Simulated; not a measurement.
# H4I6O2Ga2, a composed functional: a self-consistent calculation at fixed positions

Program: an electronic-structure code (development build), plane waves with its own PAW datasets. The cell is a known structure type with other elements put in, at an estimated volume. It was generated, and needn't be a real material.

## Input

Lengths are in Å, energies in eV and positions fractional. Keys for the starting density, mixing and convergence are left out.

```yaml
crystal:
  lattice:
    - [4.515447, 0.0, 0.0]
    - [0.0, 9.800538, 0.0]
    - [0.30857, 0.0, 8.434004]
  atoms:
    - { symbol: H, position: [0.3846, 0.7924, 0.3711] }
    - { symbol: H, position: [0.8846, 0.2076, 0.8711] }
    - { symbol: H, position: [0.378, 0.6502, 0.3373] }
    - { symbol: H, position: [0.878, 0.3498, 0.8373] }
    - { symbol: I, position: [0.3887, 0.0316, 0.0] }
    - { symbol: I, position: [0.8887, 0.9684, 0.5] }
    - { symbol: O, position: [0.3961, 0.7334, 0.2915] }
    - { symbol: O, position: [0.8961, 0.2666, 0.7915] }
    - { symbol: I, position: [0.9272, 0.454, 0.4054] }
    - { symbol: I, position: [0.4272, 0.546, 0.9054] }
    - { symbol: Ga, position: [0.9055, 0.7635, 0.1218] }
    - { symbol: Ga, position: [0.4055, 0.2365, 0.6218] }
    - { symbol: I, position: [0.1639, 0.2438, 0.2021] }
    - { symbol: I, position: [0.6639, 0.7562, 0.7021] }
kpoints:
  mp_grid: { grid: [4, 2, 2], shift: [0.5, 0.5, 0.0] }
magnetization:
  spin_polarized: false
scf:
  occupations: { method: gaussian, width: 0.0151 }
  lower_state_search: "off"
hamiltonian:
  pseudopotentials: { kind: paw }
  xc:
    exchange: { pbe: { weight: 1.0, kappa: 0.532, mu: 0.2312 } }
    correlation: lyp
basis:
  ecutwfc: 420
```

## Result

- Free energy: -53824.6320 eV per cell, -3844.6166 eV per atom (its zero depends on the PAW datasets)
- Energy extrapolated to zero smearing: -53824.6320 eV per cell
- Valence electrons: 144
- k-points at the start of the run: 4
- Spin: not polarised

Electrons near each atom are the smooth valence density's integral over a sphere (radii in Å: H 0.66, I 1.40, O 0.95, Ga 1.40). The spheres may overlap, only waves up to 11 Å⁻¹ are summed, and the values aren't ionic charges.

| Atom | Electrons |
|---|---|
| H 1 | 1.28 |
| H 2 | 1.28 |
| H 3 | 1.22 |
| H 4 | 1.22 |
| I 5 | 15.08 |
| I 6 | 15.08 |
| O 7 | 6.11 |
| O 8 | 6.11 |
| I 9 | 15.07 |
| I 10 | 15.07 |
| Ga 11 | 11.44 |
| Ga 12 | 11.44 |
| I 13 | 15.04 |
| I 14 | 15.04 |

Long-wave Fourier components of the smooth valence density, as its integral over the cell times exp(-iG·r), in electrons:

| h k l | d, Å | Re | Im |
|---|---|---|---|
| 0 1 0 | 9.800 | 2.23 | 0.00 |
| 0 1 1 | 6.393 | -3.88 | 4.43 |
| 0 1 -1 | 6.393 | 3.88 | 4.43 |
| 0 2 0 | 4.900 | -12.9 | 0.00 |
| 0 2 1 | 4.237 | 5.68 | -18.7 |
| 0 2 -1 | 4.237 | -5.68 | -18.7 |
| 0 0 2 | 4.217 | 5.14 | -3.87 |
| 1 1 0 | 4.099 | -25.0 | -8.27 |
| 1 -1 0 | 4.099 | 25.0 | 8.27 |
| 1 0 1 | 4.041 | -31.8 | -47.4 |
| 1 0 -1 | 3.920 | -4.59 | 6.49 |
| 0 1 2 | 3.874 | 15.6 | -24.7 |
| 0 1 -2 | 3.874 | 15.6 | 24.7 |
| 1 1 1 | 3.736 | -4.87 | 2.44 |

This state isn't known to be the ground state.
